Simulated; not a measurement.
# Cu4Al4Se8Zn, r2SCAN: a self-consistent calculation at fixed positions

Program: an electronic-structure code (development build), plane waves with its own PAW datasets. The cell is a crystal's, with a point defect. It was generated, and needn't be a real material.

## Input

Lengths are in Å, energies in eV and positions fractional. Keys for the starting density, mixing and convergence are left out.

```yaml
crystal:
  lattice:
    - [-2.870609, 8.618154, 5.606151]
    - [5.752695, 0.006227, -0.003679]
    - [2.883063, 2.883764, -5.616715]
  atoms:
    - { symbol: Cu, position: [0.995944, 0.988846, 0.016114], spin: 1.0 }
    - { symbol: Cu, position: [0.504677, 0.997326, 0.49886], spin: 1.0 }
    - { symbol: Cu, position: [0.363026, 0.271295, 0.855387], spin: 1.0 }
    - { symbol: Cu, position: [0.883519, 0.251816, 0.361551], spin: 1.0 }
    - { symbol: Al, position: [0.261952, 0.507969, 0.241166] }
    - { symbol: Al, position: [0.778328, 0.479244, 0.783498] }
    - { symbol: Al, position: [0.139866, 0.744008, 0.638054] }
    - { symbol: Al, position: [0.621656, 0.72946, 0.096609] }
    - { symbol: Se, position: [0.203982, 0.409958, 0.939019] }
    - { symbol: Se, position: [0.681962, 0.343679, 0.482307] }
    - { symbol: Se, position: [0.320852, 0.110474, 0.60081] }
    - { symbol: Se, position: [0.786559, 0.124836, 0.042303] }
    - { symbol: Se, position: [0.456211, 0.844939, 0.1819] }
    - { symbol: Se, position: [0.940434, 0.882151, 0.677879] }
    - { symbol: Se, position: [0.072042, 0.628093, 0.314986] }
    - { symbol: Se, position: [0.563134, 0.628293, 0.819841] }
    - { symbol: Zn, position: [0.986364, 0.431481, 0.041726] }
kpoints:
  mp_grid: { grid: [2, 4, 3], shift: [0.0, 0.5, 0.5] }
magnetization:
  spin_polarized: true
scf:
  occupations: { method: gaussian, width: 0.0289 }
hamiltonian:
  pseudopotentials: { kind: paw }
  xc: r2scan
basis:
  ecutwfc: 500
```

## Result

- Free energy: -75842.8077 eV per cell, -4461.3416 eV per atom (its zero depends on the PAW datasets)
- Energy extrapolated to zero smearing: -75842.8077 eV per cell
- Valence electrons: 228
- k-points at the start of the run: 12
- Spin: collinear, with every site's spin moment under 0.01 μB

Electrons near each atom are the smooth valence density's integral over a sphere (radii in Å: Cu 1.40, Al 1.40, Se 1.40, Zn 1.40). The spheres may overlap, only waves up to 11 Å⁻¹ are summed, and the values aren't ionic charges.

| Atom | Electrons |
|---|---|
| Cu 1 | 18.36 |
| Cu 2 | 18.48 |
| Cu 3 | 18.64 |
| Cu 4 | 18.51 |
| Al 5 | 2.09 |
| Al 6 | 2.46 |
| Al 7 | 2.18 |
| Al 8 | 2.42 |
| Se 9 | 15.36 |
| Se 10 | 15.11 |
| Se 11 | 15.22 |
| Se 12 | 15.47 |
| Se 13 | 15.20 |
| Se 14 | 15.15 |
| Se 15 | 15.22 |
| Se 16 | 15.27 |
| Zn 17 | 11.63 |

Long-wave Fourier components of the smooth valence density, as its integral over the cell times exp(-iG·r), in electrons:

| h k l | d, Å | Re | Im |
|---|---|---|---|
| 1 0 0 | 10.229 | 7.18 | 1.19 |
| 0 0 1 | 6.278 | 12.0 | 4.32 |
| 1 0 -1 | 5.612 | 6.68 | 9.23 |
| 1 -1 -1 | 5.122 | 14.0 | -24.3 |
| 1 0 1 | 5.122 | 39.9 | -36.1 |
| 0 1 0 | 5.117 | 18.8 | -30.8 |
| 2 0 0 | 5.114 | 39.0 | 28.1 |
| 0 1 1 | 5.021 | -9.31 | 2.32 |
| 1 -1 0 | 5.011 | -12.8 | 11.4 |
| 1 1 0 | 4.238 | -3.83 | 3.93 |
| 2 -1 -1 | 4.238 | -11.2 | -8.32 |
| 2 0 -1 | 4.180 | 6.86 | 15.7 |
| 1 1 1 | 4.072 | -9.51 | -2.13 |
| 2 -1 0 | 4.063 | -9.11 | -9.54 |

This state isn't known to be the ground state.
